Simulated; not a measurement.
# Cl6Sc2Cs2, PBE: a self-consistent calculation at fixed positions

Program: an electronic-structure code (development build), plane waves with its own PAW datasets. The cell is strained, with displaced atoms. It was generated, and needn't be a real material.

## Input

Lengths are in Å, energies in eV and positions fractional. Keys for the starting density, mixing and convergence are left out.

```yaml
crystal:
  lattice:
    - [7.307659, 0.147041, 0.157302]
    - [-3.526488, 6.079993, -0.076455]
    - [0.129373, 0.002086, 5.911283]
  atoms:
    - { symbol: Cl, position: [0.12236, 0.843414, 0.267068] }
    - { symbol: Cl, position: [0.320704, 0.135906, 0.760149] }
    - { symbol: Cl, position: [0.135581, 0.311955, 0.27573] }
    - { symbol: Cl, position: [0.816174, 0.149494, 0.77587] }
    - { symbol: Cl, position: [0.662083, 0.840445, 0.223811] }
    - { symbol: Cl, position: [0.817262, 0.672272, 0.714213] }
    - { symbol: Sc, position: [0.997205, 0.998933, 0.032098] }
    - { symbol: Sc, position: [0.983712, 0.994173, 0.547957] }
    - { symbol: Cs, position: [0.334381, 0.663851, 0.763079] }
    - { symbol: Cs, position: [0.678306, 0.370978, 0.244188] }
kpoints:
  mp_grid: { grid: [3, 3, 3], shift: [0.0, 0.0, 0.0] }
magnetization:
  spin_polarized: false
scf:
  occupations: { method: fermi_dirac }
  lower_state_search: "off"
hamiltonian:
  pseudopotentials: { kind: paw }
  xc: pbe
basis:
  ecutwfc: 420
```

## Result

- Free energy: -22108.2615 eV per cell, -2210.8261 eV per atom (its zero depends on the PAW datasets)
- Energy extrapolated to zero smearing: -22108.2063 eV per cell
- Valence electrons: 82
- k-points at the start of the run: 14
- Spin: not polarised

Electrons near each atom are the smooth valence density's integral over a sphere (radii in Å: Cl 1.28, Sc 1.40, Cs 1.40). The spheres may overlap, only waves up to 11 Å⁻¹ are summed, and the values aren't ionic charges.

| Atom | Electrons |
|---|---|
| Cl 1 | 6.40 |
| Cl 2 | 6.27 |
| Cl 3 | 6.32 |
| Cl 4 | 6.32 |
| Cl 5 | 6.29 |
| Cl 6 | 6.36 |
| Sc 7 | 10.03 |
| Sc 8 | 10.11 |
| Cs 9 | 6.69 |
| Cs 10 | 6.70 |

Long-wave Fourier components of the smooth valence density, as its integral over the cell times exp(-iG·r), in electrons:

| h k l | d, Å | Re | Im |
|---|---|---|---|
| 1 0 0 | 6.392 | 20.0 | 3.41 |
| 1 -1 0 | 6.167 | 20.4 | 0.17 |
| 0 1 0 | 6.150 | 19.7 | 1.71 |
| 0 0 1 | 5.907 | 0.40 | 0.81 |
| 1 0 1 | 4.422 | -0.47 | -1.72 |
| 1 -1 1 | 4.347 | -2.01 | 0.86 |
| 0 1 -1 | 4.261 | 2.28 | -2.97 |
| 1 0 -1 | 4.259 | -2.82 | 2.26 |
| 0 1 1 | 4.259 | 0.85 | 1.15 |
| 1 -1 -1 | 4.189 | 0.03 | 2.41 |
| 2 -1 0 | 3.649 | 14.8 | 0.50 |
| 1 1 0 | 3.638 | 14.2 | -0.98 |
| 1 -2 0 | 3.514 | 13.7 | -0.86 |
| 2 0 0 | 3.196 | 0.05 | -0.45 |

This state isn't known to be the ground state.
